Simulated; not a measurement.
# Hf2O4, HSE06: a self-consistent calculation at fixed positions

Program: an electronic-structure code (development build), plane waves with its own PAW datasets. The cell is a known structure type with other elements put in, at an estimated volume. It was generated, and needn't be a real material.

## Input

Lengths are in Å, energies in eV and positions fractional. Keys for the starting density, mixing and convergence are left out.

```yaml
crystal:
  lattice:
    - [0.0, 3.201438, 3.201438]
    - [3.201438, 0.0, 3.201438]
    - [3.201438, 3.201438, 0.0]
  atoms:
    - { symbol: Hf, position: [0.0, 0.0, 0.0] }
    - { symbol: Hf, position: [0.25, 0.25, 0.25] }
    - { symbol: O, position: [0.625, 0.625, 0.625] }
    - { symbol: O, position: [0.125, 0.625, 0.625] }
    - { symbol: O, position: [0.625, 0.625, 0.125] }
    - { symbol: O, position: [0.625, 0.125, 0.625] }
kpoints:
  mp_grid: { grid: [3, 3, 3], shift: [0, 0, 0] }
magnetization:
  spin_polarized: false
scf:
  occupations: { method: fermi_dirac }
hamiltonian:
  pseudopotentials: { kind: paw }
  xc: hse06
basis:
  ecutwfc: 420
```

## Result

The hybrid ran on the mesh above. Its free energy and density were then corrected to a 5×5×5 mesh, by adding the change that a PBE run showed between the two meshes.

- Free energy: -33697.8492 eV per cell, -5616.3082 eV per atom (its zero depends on the PAW datasets)
- Valence electrons: 76
- k-points at the start of the run: 4
- Spin: not polarised

Electrons near each atom are the smooth valence density's integral over a sphere (radii in Å: Hf 1.40, O 0.95). The spheres may overlap, only waves up to 11 Å⁻¹ are summed, and the values aren't ionic charges.

| Atom | Electrons |
|---|---|
| Hf 1 | 23.89 |
| Hf 2 | 23.89 |
| O 3 | 5.45 |
| O 4 | 5.45 |
| O 5 | 5.45 |
| O 6 | 5.45 |

Long-wave Fourier components of the smooth valence density, as its integral over the cell times exp(-iG·r), in electrons:

| h k l | d, Å | Re | Im |
|---|---|---|---|
| 0 0 1 | 3.697 | 12.5 | -12.5 |
| 0 1 0 | 3.697 | 12.5 | -12.5 |
| 1 0 0 | 3.697 | 12.5 | -12.5 |
| 1 1 1 | 3.697 | 12.5 | 12.5 |
| 1 2 1 | 2.264 | 27.7 | 0.00 |
| 2 1 1 | 2.264 | 27.7 | 0.00 |
| 0 1 -1 | 2.264 | 27.7 | 0.00 |
| 1 0 -1 | 2.264 | 27.7 | 0.00 |
| 1 1 2 | 2.264 | 27.7 | 0.00 |
| 1 -1 0 | 2.264 | 27.7 | 0.00 |
| 0 1 2 | 1.931 | 15.6 | 15.6 |
| 0 2 1 | 1.931 | 15.6 | 15.6 |
| 1 0 2 | 1.931 | 15.6 | 15.6 |
| 1 1 -1 | 1.931 | 15.6 | -15.6 |

This state isn't known to be the ground state.
